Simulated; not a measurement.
# Ag5Sm5Ga4N4, PBE: a self-consistent calculation at fixed positions

Program: an electronic-structure code (development build), plane waves with its own PAW datasets. The cell is a stack of two films. It was generated, and needn't be a real material.

## Input

Lengths are in Å, energies in eV and positions fractional. Keys for the starting density, mixing and convergence are left out.

```yaml
crystal:
  lattice:
    - [5.165799, 0.02732, 0.036633]
    - [0.018073, 3.338648, -0.012409]
    - [0.138304, -0.070818, 19.34994]
  atoms:
    - { symbol: Ag, position: [0.895688, 0.64822, 0.069875] }
    - { symbol: Ag, position: [0.397619, 0.659479, 0.218244] }
    - { symbol: Ag, position: [0.903315, 0.609507, 0.354271] }
    - { symbol: Ag, position: [0.3775, 0.65235, 0.50246] }
    - { symbol: Ag, position: [0.93619, 0.666003, 0.645733] }
    - { symbol: Sm, position: [0.378677, 0.126201, 0.070203] }
    - { symbol: Sm, position: [0.921007, 0.146553, 0.211414] }
    - { symbol: Sm, position: [0.401873, 0.096016, 0.355992] }
    - { symbol: Sm, position: [0.927358, 0.181401, 0.492011] }
    - { symbol: Sm, position: [0.421156, 0.121476, 0.643442] }
    - { symbol: Ga, position: [0.011429, 0.700477, 0.782017] }
    - { symbol: Ga, position: [0.038261, 0.172727, 0.901553] }
    - { symbol: Ga, position: [0.507675, 0.16737, 0.824045] }
    - { symbol: Ga, position: [0.497031, 0.726729, 0.948861] }
    - { symbol: "N", position: [0.392436, 0.67078, 0.780261] }
    - { symbol: "N", position: [0.382008, 0.187311, 0.912993] }
    - { symbol: "N", position: [0.888843, 0.193471, 0.825462] }
    - { symbol: "N", position: [0.900655, 0.727367, 0.947996] }
kpoints:
  mp_grid: { grid: [4, 5, 1], shift: [0.0, 0.5, 0.0] }
magnetization:
  spin_polarized: false
scf:
  occupations: { method: fermi_dirac }
  lower_state_search: "off"
hamiltonian:
  pseudopotentials: { kind: paw }
  xc: pbe
basis:
  ecutwfc: 420
```

## Result

- Free energy: -95821.6433 eV per cell, -5323.4246 eV per atom (its zero depends on the PAW datasets)
- Energy extrapolated to zero smearing: -95819.6477 eV per cell
- Valence electrons: 247
- k-points at the start of the run: 11
- Spin: not polarised

Electrons near each atom are the smooth valence density's integral over a sphere (radii in Å: Ag 1.40, Sm 1.40, Ga 1.40, N 1.02). The spheres may overlap, only waves up to 11 Å⁻¹ are summed, and the values aren't ionic charges.

| Atom | Electrons |
|---|---|
| Ag 1 | 18.13 |
| Ag 2 | 18.16 |
| Ag 3 | 18.17 |
| Ag 4 | 18.16 |
| Ag 5 | 18.13 |
| Sm 6 | 13.80 |
| Sm 7 | 13.74 |
| Sm 8 | 13.75 |
| Sm 9 | 13.75 |
| Sm 10 | 13.70 |
| Ga 11 | 12.56 |
| Ga 12 | 13.75 |
| Ga 13 | 13.05 |
| Ga 14 | 12.80 |
| N 15 | 4.85 |
| N 16 | 5.24 |
| N 17 | 5.18 |
| N 18 | 4.80 |

Long-wave Fourier components of the smooth valence density, as its integral over the cell times exp(-iG·r), in electrons:

| h k l | d, Å | Re | Im |
|---|---|---|---|
| 0 0 1 | 19.348 | 5.02 | 0.14 |
| 0 0 2 | 9.674 | 1.76 | 8.39 |
| 0 0 3 | 6.449 | -4.89 | 6.50 |
| 1 0 0 | 5.165 | 8.61 | -9.32 |
| 1 0 1 | 5.008 | -1.84 | 6.88 |
| 1 0 -1 | 4.973 | -4.33 | 0.30 |
| 0 0 4 | 4.837 | -9.40 | -5.34 |
| 1 0 2 | 4.584 | -4.60 | -3.74 |
| 1 0 -2 | 4.530 | -4.19 | 1.39 |
| 1 0 3 | 4.060 | 13.7 | -0.54 |
| 1 0 -3 | 4.004 | -1.91 | 23.1 |
| 0 0 5 | 3.870 | -1.80 | -19.3 |
| 1 0 4 | 3.556 | -7.25 | -13.3 |
| 1 0 -4 | 3.506 | -17.5 | -7.79 |

This state isn't known to be the ground state.
